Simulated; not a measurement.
# As2Fe2Nd2, PBE: a self-consistent calculation at fixed positions

Program: an electronic-structure code (development build), plane waves with its own PAW datasets. The cell is a known structure type with other elements put in, then strained and with its atoms displaced. It was generated, and needn't be a real material.

## Input

Lengths are in Å, energies in eV and positions fractional. Keys for the starting density, mixing and convergence are left out.

```yaml
crystal:
  lattice:
    - [4.114929, -0.005374, -0.00986]
    - [-0.005374, 4.132054, 0.007579]
    - [-0.016527, 0.012703, 6.877492]
  atoms:
    - { symbol: As, position: [0.258891, 0.244754, 0.234891] }
    - { symbol: As, position: [0.741736, 0.755707, 0.777995] }
    - { symbol: Fe, position: [0.733206, 0.266594, 0.000711] }
    - { symbol: Fe, position: [0.264929, 0.741477, 0.001854] }
    - { symbol: Nd, position: [0.232746, 0.234626, 0.651514] }
    - { symbol: Nd, position: [0.788638, 0.765637, 0.351713] }
kpoints:
  mp_grid: { grid: [5, 4, 3], shift: [0.5, 0.0, 0.5] }
magnetization:
  spin_polarized: false
scf:
  occupations: { method: fermi_dirac }
  lower_state_search: "off"
hamiltonian:
  pseudopotentials: { kind: paw }
  xc: pbe
basis:
  ecutwfc: 420
```

## Result

- Free energy: -33335.3543 eV per cell, -5555.8924 eV per atom (its zero depends on the PAW datasets)
- Energy extrapolated to zero smearing: -33334.7796 eV per cell
- Valence electrons: 90
- k-points at the start of the run: 31
- Spin: not polarised

Electrons near each atom are the smooth valence density's integral over a sphere (radii in Å: As 1.40, Fe 1.40, Nd 1.40). The spheres may overlap, only waves up to 11 Å⁻¹ are summed, and the values aren't ionic charges.

| Atom | Electrons |
|---|---|
| As 1 | 14.26 |
| As 2 | 14.27 |
| Fe 3 | 15.56 |
| Fe 4 | 15.56 |
| Nd 5 | 11.64 |
| Nd 6 | 11.64 |

Long-wave Fourier components of the smooth valence density, as its integral over the cell times exp(-iG·r), in electrons:

| h k l | d, Å | Re | Im |
|---|---|---|---|
| 0 0 1 | 6.877 | 19.6 | -0.25 |
| 0 1 0 | 4.132 | 0.51 | 0.04 |
| 1 0 0 | 4.115 | -0.77 | -0.23 |
| 0 1 1 | 3.548 | -12.0 | 0.86 |
| 1 0 -1 | 3.539 | 5.22 | 1.63 |
| 0 1 -1 | 3.536 | 6.39 | 0.78 |
| 1 0 1 | 3.524 | -13.8 | 0.09 |
| 0 0 2 | 3.439 | -1.19 | 1.43 |
| 1 -1 0 | 2.920 | 10.0 | -1.54 |
| 1 1 0 | 2.912 | -9.25 | 0.45 |
| 1 -1 -1 | 2.693 | -22.8 | -0.34 |
| 1 1 -1 | 2.682 | 22.4 | -0.57 |
| 1 -1 1 | 2.682 | -27.4 | 0.02 |
| 1 1 1 | 2.681 | 27.9 | -1.18 |

This state isn't known to be the ground state.
